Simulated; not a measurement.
# TiRb2Cl6, PBE: a self-consistent calculation at fixed positions

Program: an electronic-structure code (development build), plane waves with its own PAW datasets. The cell is strained, with displaced atoms. It was generated, and needn't be a real material.

## Input

Lengths are in Å, energies in eV and positions fractional. Keys for the starting density, mixing and convergence are left out.

```yaml
crystal:
  lattice:
    - [0.088704, 4.955387, 4.880778]
    - [4.997818, 0.058795, 4.910688]
    - [5.024565, 5.012043, 0.032048]
  atoms:
    - { symbol: Ti, position: [0.972396, 0.019588, 0.995864] }
    - { symbol: Rb, position: [0.216776, 0.241757, 0.285239] }
    - { symbol: Rb, position: [0.713284, 0.740069, 0.795786] }
    - { symbol: Cl, position: [0.748455, 0.226931, 0.207482] }
    - { symbol: Cl, position: [0.280798, 0.76772, 0.185293] }
    - { symbol: Cl, position: [0.250449, 0.759591, 0.771502] }
    - { symbol: Cl, position: [0.779468, 0.239124, 0.769394] }
    - { symbol: Cl, position: [0.256819, 0.19697, 0.774169] }
    - { symbol: Cl, position: [0.7408, 0.791658, 0.227868] }
kpoints:
  mp_grid: { grid: [3, 3, 3], shift: [0.5, 0.5, 0.5] }
magnetization:
  spin_polarized: false
scf:
  occupations: { method: fermi_dirac }
  lower_state_search: "off"
hamiltonian:
  pseudopotentials: { kind: paw }
  xc: pbe
basis:
  ecutwfc: 420
```

## Result

- Free energy: -15525.9825 eV per cell, -1725.1092 eV per atom (its zero depends on the PAW datasets)
- Energy extrapolated to zero smearing: -15525.9825 eV per cell
- Valence electrons: 72
- k-points at the start of the run: 14
- Spin: not polarised

Electrons near each atom are the smooth valence density's integral over a sphere (radii in Å: Ti 1.40, Rb 1.40, Cl 1.28). The spheres may overlap, only waves up to 11 Å⁻¹ are summed, and the values aren't ionic charges.

| Atom | Electrons |
|---|---|
| Ti 1 | 11.70 |
| Rb 2 | 7.45 |
| Rb 3 | 7.48 |
| Cl 4 | 6.37 |
| Cl 5 | 6.26 |
| Cl 6 | 6.25 |
| Cl 7 | 6.36 |
| Cl 8 | 6.29 |
| Cl 9 | 6.28 |

Long-wave Fourier components of the smooth valence density, as its integral over the cell times exp(-iG·r), in electrons:

| h k l | d, Å | Re | Im |
|---|---|---|---|
| 1 1 1 | 5.765 | 16.5 | 1.01 |
| 0 0 1 | 5.715 | 17.5 | 0.77 |
| 0 1 0 | 5.675 | 15.5 | -0.85 |
| 1 0 0 | 5.629 | 8.95 | 1.40 |
| 0 1 1 | 4.965 | 8.08 | 2.11 |
| 1 0 1 | 4.953 | 7.38 | 3.63 |
| 1 1 0 | 4.879 | 8.06 | -5.26 |
| 1 1 2 | 3.548 | 11.2 | -3.12 |
| 1 2 1 | 3.502 | 10.8 | -2.11 |
| 2 1 1 | 3.477 | 8.72 | 7.06 |
| 0 1 -1 | 3.476 | 10.2 | 2.60 |
| 1 -1 0 | 3.467 | 8.50 | 5.52 |
| 1 0 -1 | 3.459 | 7.60 | 3.45 |
| 1 2 2 | 3.019 | 7.72 | -0.95 |

This state isn't known to be the ground state.
